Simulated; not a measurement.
# Zn2YSb2, PBE: a self-consistent calculation at fixed positions

Program: an electronic-structure code (development build), plane waves with its own PAW datasets. The cell is a known structure type with other elements put in, then strained and with its atoms displaced. It was generated, and needn't be a real material.

## Input

Lengths are in Å, energies in eV and positions fractional. Keys for the starting density, mixing and convergence are left out.

```yaml
crystal:
  lattice:
    - [2.155363, 3.856873, 0.003929]
    - [-2.261179, 3.917966, -0.053276]
    - [0.098087, -0.048852, 7.687519]
  atoms:
    - { symbol: Zn, position: [0.314815, 0.336396, 0.646975] }
    - { symbol: Zn, position: [0.636433, 0.690362, 0.406311] }
    - { symbol: "Y", position: [0.994472, 0.0398, 0.024225] }
    - { symbol: Sb, position: [0.307111, 0.345661, 0.269416] }
    - { symbol: Sb, position: [0.667152, 0.654589, 0.732227] }
kpoints:
  mp_grid: { grid: [5, 5, 3], shift: [0.5, 0.0, 0.5] }
magnetization:
  spin_polarized: false
scf:
  occupations: { method: fermi_dirac }
  lower_state_search: "off"
hamiltonian:
  pseudopotentials: { kind: paw }
  xc: pbe
basis:
  ecutwfc: 420
```

## Result

- Free energy: -23456.9932 eV per cell, -4691.3986 eV per atom (its zero depends on the PAW datasets)
- Energy extrapolated to zero smearing: -23456.9407 eV per cell
- Valence electrons: 65
- k-points at the start of the run: 38
- Spin: not polarised

Electrons near each atom are the smooth valence density's integral over a sphere (radii in Å: Zn 1.40, Y 1.40, Sb 1.40). The spheres may overlap, only waves up to 11 Å⁻¹ are summed, and the values aren't ionic charges.

| Atom | Electrons |
|---|---|
| Zn 1 | 11.27 |
| Zn 2 | 11.24 |
| Y 3 | 8.75 |
| Sb 4 | 13.22 |
| Sb 5 | 13.29 |

Long-wave Fourier components of the smooth valence density, as its integral over the cell times exp(-iG·r), in electrons:

| h k l | d, Å | Re | Im |
|---|---|---|---|
| 0 0 1 | 7.685 | -9.89 | 1.27 |
| 1 1 0 | 3.886 | -14.2 | -2.98 |
| 0 1 0 | 3.884 | -14.0 | -0.98 |
| 0 0 2 | 3.843 | -13.4 | -2.17 |
| 1 0 0 | 3.794 | -12.3 | -2.04 |
| 0 1 -1 | 3.507 | 18.5 | -0.97 |
| 1 1 -1 | 3.485 | 7.18 | 2.35 |
| 1 1 1 | 3.451 | 20.0 | -0.46 |
| 0 1 1 | 3.427 | 6.91 | -6.49 |
| 1 0 1 | 3.424 | 6.58 | -2.25 |
| 1 0 -1 | 3.381 | 20.9 | 1.58 |
| 0 1 -2 | 2.771 | 24.2 | 3.80 |
| 1 1 -2 | 2.749 | 3.05 | -4.11 |
| 1 0 2 | 2.722 | 0.86 | 2.00 |

This state isn't known to be the ground state.
